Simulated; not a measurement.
# F2La2Se2, r2SCAN with spin-orbit coupling: a self-consistent calculation at fixed positions

Program: an electronic-structure code (development build), plane waves with its own PAW datasets. The cell is a known structure type with other elements put in, at an estimated volume. It was generated, and needn't be a real material.

## Input

Lengths are in Å, energies in eV and positions fractional. Keys for the starting density, mixing and convergence are left out.

```yaml
crystal:
  lattice:
    - [4.169705, 0.0, 0.0]
    - [0.0, 4.169705, 0.0]
    - [0.0, 0.0, 7.19382]
  atoms:
    - { symbol: F, position: [0.75, 0.25, 0.0] }
    - { symbol: F, position: [0.25, 0.75, 0.0] }
    - { symbol: La, position: [0.25, 0.25, 0.2305] }
    - { symbol: La, position: [0.75, 0.75, 0.7695] }
    - { symbol: Se, position: [0.25, 0.25, 0.648] }
    - { symbol: Se, position: [0.75, 0.75, 0.352] }
kpoints:
  mp_grid: { grid: [4, 4, 3], shift: [0.5, 0.5, 0.5] }
magnetization:
  noncollinear: true
  spin_orbit: true
scf:
  occupations: { method: fermi_dirac }
hamiltonian:
  pseudopotentials: { kind: paw_fr }
  xc: r2scan
basis:
  ecutwfc: 500
```

## Result

- Free energy: -25084.5925 eV per cell, -4180.7654 eV per atom (its zero depends on the PAW datasets)
- Energy extrapolated to zero smearing: -25084.5925 eV per cell
- Valence electrons: 68
- k-points at the start of the run: 6
- Spin: spinor wavefunctions, with every site's spin moment under 0.01 μB

Electrons near each atom are the smooth valence density's integral over a sphere (radii in Å: F 0.96, La 1.40, Se 1.40). The spheres may overlap, only waves up to 11 Å⁻¹ are summed, and the values aren't ionic charges.

| Atom | Electrons |
|---|---|
| F 1 | 6.73 |
| F 2 | 6.73 |
| La 3 | 8.06 |
| La 4 | 8.06 |
| Se 5 | 15.21 |
| Se 6 | 15.21 |

Long-wave Fourier components of the smooth valence density, as its integral over the cell times exp(-iG·r), in electrons:

| h k l | d, Å | Re | Im |
|---|---|---|---|
| 0 0 1 | 7.194 | -2.24 | 0.00 |
| 0 1 1 | 3.607 | 9.33 | 0.00 |
| 0 1 -1 | 3.607 | -9.33 | 0.00 |
| 1 0 1 | 3.607 | 9.33 | 0.00 |
| 1 0 -1 | 3.607 | -9.33 | 0.00 |
| 0 0 2 | 3.597 | -5.10 | 0.00 |
| 1 1 0 | 2.948 | -18.5 | 0.00 |
| 1 -1 0 | 2.948 | 18.5 | 0.00 |
| 1 1 1 | 2.728 | 21.9 | 0.00 |
| 1 1 -1 | 2.728 | 21.9 | 0.00 |
| 1 -1 1 | 2.728 | -21.9 | 0.00 |
| 1 -1 -1 | 2.728 | -21.9 | 0.00 |
| 0 1 2 | 2.724 | -21.2 | 0.00 |
| 0 1 -2 | 2.724 | 21.2 | 0.00 |

This state isn't known to be the ground state.
